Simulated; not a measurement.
# Mn2PrNi2, PBE: a self-consistent calculation at fixed positions

Program: an electronic-structure code (development build), plane waves with its own PAW datasets. The cell is a known structure type with other elements put in, then strained and with its atoms displaced. It was generated, and needn't be a real material.

## Input

Lengths are in Å, energies in eV and positions fractional. Keys for the starting density, mixing and convergence are left out.

```yaml
crystal:
  lattice:
    - [0.00186, 4.014413, 0.017902]
    - [4.059472, 0.00186, -0.034555]
    - [2.070183, 1.987664, -4.804787]
  atoms:
    - { symbol: Mn, position: [0.405544, 0.373115, 0.239838] }
    - { symbol: Mn, position: [0.672424, 0.692544, 0.709191] }
    - { symbol: Pr, position: [0.00978, 0.030212, 0.955824] }
    - { symbol: Ni, position: [0.795016, 0.227428, 0.493605] }
    - { symbol: Ni, position: [0.226488, 0.801668, 0.459126] }
kpoints:
  mp_grid: { grid: [5, 5, 4], shift: [0.5, 0.0, 0.5] }
magnetization:
  spin_polarized: false
scf:
  occupations: { method: fermi_dirac }
  lower_state_search: "off"
hamiltonian:
  pseudopotentials: { kind: paw }
  xc: pbe
basis:
  ecutwfc: 420
```

## Result

- Free energy: -26409.3049 eV per cell, -5281.8610 eV per atom (its zero depends on the PAW datasets)
- Energy extrapolated to zero smearing: -26409.0370 eV per cell
- Valence electrons: 79
- k-points at the start of the run: 50
- Spin: not polarised

Electrons near each atom are the smooth valence density's integral over a sphere (radii in Å: Mn 1.40, Pr 1.40, Ni 1.38). The spheres may overlap, only waves up to 11 Å⁻¹ are summed, and the values aren't ionic charges.

| Atom | Electrons |
|---|---|
| Mn 1 | 14.77 |
| Mn 2 | 15.18 |
| Pr 3 | 10.46 |
| Ni 4 | 18.18 |
| Ni 5 | 18.09 |

Long-wave Fourier components of the smooth valence density, as its integral over the cell times exp(-iG·r), in electrons:

| h k l | d, Å | Re | Im |
|---|---|---|---|
| 0 0 1 | 4.796 | -25.1 | -2.60 |
| 0 1 1 | 3.761 | -14.9 | 1.30 |
| 0 1 0 | 3.716 | 1.71 | 0.58 |
| 1 0 0 | 3.715 | -1.56 | 2.94 |
| 1 0 1 | 3.692 | -18.1 | 2.15 |
| 1 1 1 | 2.856 | -2.29 | -5.31 |
| 1 -1 0 | 2.853 | 1.07 | -0.68 |
| 0 1 2 | 2.532 | 16.9 | 3.02 |
| 1 0 -1 | 2.512 | 14.9 | -6.62 |
| 0 1 -1 | 2.491 | 10.8 | -5.69 |
| 1 0 2 | 2.490 | 28.0 | 5.33 |
| 1 -1 -1 | 2.471 | 27.9 | -3.70 |
| 1 1 2 | 2.460 | 28.8 | 4.25 |
| 1 1 0 | 2.448 | 23.3 | -2.68 |

This state isn't known to be the ground state.
